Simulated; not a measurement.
# GeTe, r2SCANh: a self-consistent calculation at fixed positions

Program: an electronic-structure code (development build), plane waves with its own PAW datasets. The cell is a known structure type with other elements put in, at an estimated volume. It was generated, and needn't be a real material.

## Input

Lengths are in Å, energies in eV and positions fractional. Keys for the starting density, mixing and convergence are left out.

```yaml
crystal:
  lattice:
    - [3.572748, 0.0, 0.0]
    - [-1.786374, 3.094098, 0.0]
    - [-1.786374, 1.031366, 4.390249]
  atoms:
    - { symbol: Ge, position: [0.5, 0.5, 0.5] }
    - { symbol: Te, position: [0.0, 0.0, 0.0] }
kpoints:
  mp_grid: { grid: [4, 4, 3], shift: [0, 0, 0] }
magnetization:
  spin_polarized: false
scf:
  occupations: { method: fermi_dirac }
hamiltonian:
  pseudopotentials: { kind: paw }
  xc: r2scanh
basis:
  ecutwfc: 500
```

## Result

The hybrid ran on the mesh above. Its free energy and density were then corrected to a 6×6×4 mesh, by adding the change that an r2SCAN run showed between the two meshes.

- Free energy: -11296.4063 eV per cell, -5648.2031 eV per atom (its zero depends on the PAW datasets)
- Valence electrons: 30
- k-points at the start of the run: 17
- Spin: not polarised

Electrons near each atom are the smooth valence density's integral over a sphere (radii in Å: Ge 1.40, Te 1.40). The spheres may overlap, only waves up to 11 Å⁻¹ are summed, and the values aren't ionic charges.

| Atom | Electrons |
|---|---|
| Ge 1 | 12.61 |
| Te 2 | 14.08 |

Long-wave Fourier components of the smooth valence density, as the integral over the cell of the density times exp(-iG·r), in electrons:

| h k l | d, Å | Re | Im |
|---|---|---|---|
| 0 0 1 | 4.390 | 0.74 | 0.00 |
| 1 0 0 | 3.012 | -0.23 | 0.00 |
| 1 -1 -1 | 3.012 | -0.22 | 0.00 |
| 0 1 0 | 3.012 | -0.23 | 0.00 |
| 1 0 -1 | 2.800 | 18.0 | 0.00 |
| 1 -1 0 | 2.800 | 18.0 | 0.00 |
| 0 1 1 | 2.800 | 18.0 | 0.00 |
| 1 0 1 | 2.255 | 14.9 | 0.00 |
| 1 -1 -2 | 2.255 | 14.9 | 0.00 |
| 0 1 -1 | 2.255 | 14.9 | 0.00 |
| 0 0 2 | 2.195 | 14.5 | 0.00 |
| 1 0 -2 | 2.006 | -1.33 | 0.00 |
| 1 -1 1 | 2.006 | -1.34 | 0.00 |
| 0 1 2 | 2.006 | -1.33 | 0.00 |

This state isn't known to be the ground state.
